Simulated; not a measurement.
# Ag4Tl4H4, PBE: a self-consistent calculation at fixed positions

Program: an electronic-structure code (development build), plane waves with its own PAW datasets. The cell is a known structure type with other elements put in, then strained and with its atoms displaced. It was generated, and needn't be a real material.

## Input

Lengths are in Å, energies in eV and positions fractional. Keys for the starting density, mixing and convergence are left out.

```yaml
crystal:
  lattice:
    - [7.391603, -0.064434, -0.104861]
    - [-0.038494, 4.610467, -0.022693]
    - [-0.109183, -0.039551, 7.581579]
  atoms:
    - { symbol: Ag, position: [0.863601, 0.72703, 0.399069] }
    - { symbol: Ag, position: [0.70708, 0.192368, 0.926544] }
    - { symbol: Ag, position: [0.360631, 0.726145, 0.074255] }
    - { symbol: Ag, position: [0.147071, 0.275428, 0.569888] }
    - { symbol: Tl, position: [0.501249, 0.76728, 0.666942] }
    - { symbol: Tl, position: [0.019698, 0.198069, 0.130375] }
    - { symbol: Tl, position: [0.013953, 0.679532, 0.78345] }
    - { symbol: Tl, position: [0.541236, 0.295649, 0.345721] }
    - { symbol: H, position: [0.684392, 0.700516, 0.095664] }
    - { symbol: H, position: [0.785472, 0.207592, 0.580562] }
    - { symbol: H, position: [0.243164, 0.727296, 0.345116] }
    - { symbol: H, position: [0.343616, 0.234173, 0.888415] }
kpoints:
  mp_grid: { grid: [3, 4, 3], shift: [0.5, 0.0, 0.5] }
magnetization:
  spin_polarized: false
scf:
  occupations: { method: fermi_dirac }
  lower_state_search: "off"
hamiltonian:
  pseudopotentials: { kind: paw }
  xc: pbe
basis:
  ecutwfc: 420
```

## Result

- Free energy: -76195.1356 eV per cell, -6349.5946 eV per atom (its zero depends on the PAW datasets)
- Energy extrapolated to zero smearing: -76195.0834 eV per cell
- Valence electrons: 132
- k-points at the start of the run: 19
- Spin: not polarised

Electrons near each atom are the smooth valence density's integral over a sphere (radii in Å: Ag 1.40, Tl 1.40, H 0.66). The spheres may overlap, only waves up to 11 Å⁻¹ are summed, and the values aren't ionic charges.

| Atom | Electrons |
|---|---|
| Ag 1 | 17.84 |
| Ag 2 | 17.87 |
| Ag 3 | 17.82 |
| Ag 4 | 17.89 |
| Tl 5 | 11.17 |
| Tl 6 | 11.19 |
| Tl 7 | 11.22 |
| Tl 8 | 11.18 |
| H 9 | 0.50 |
| H 10 | 0.50 |
| H 11 | 0.50 |
| H 12 | 0.49 |

Long-wave Fourier components of the smooth valence density, as its integral over the cell times exp(-iG·r), in electrons:

| h k l | d, Å | Re | Im |
|---|---|---|---|
| 0 0 1 | 7.579 | -0.48 | 0.06 |
| 1 0 0 | 7.388 | 5.78 | 3.35 |
| 1 0 -1 | 5.368 | -14.0 | -0.42 |
| 1 0 1 | 5.216 | -9.97 | 4.47 |
| 0 1 0 | 4.610 | -4.35 | 0.75 |
| 0 1 -1 | 3.957 | 6.96 | -2.39 |
| 1 -1 0 | 3.942 | -6.00 | 12.3 |
| 0 1 1 | 3.920 | 9.88 | -0.10 |
| 1 1 0 | 3.881 | 1.56 | 0.61 |
| 0 0 2 | 3.789 | 15.9 | -1.70 |
| 2 0 0 | 3.694 | 8.60 | -0.14 |
| 1 -1 -1 | 3.506 | -25.1 | 23.6 |
| 1 1 -1 | 3.488 | 38.4 | 3.92 |
| 1 -1 1 | 3.488 | -40.4 | 2.79 |

This state isn't known to be the ground state.
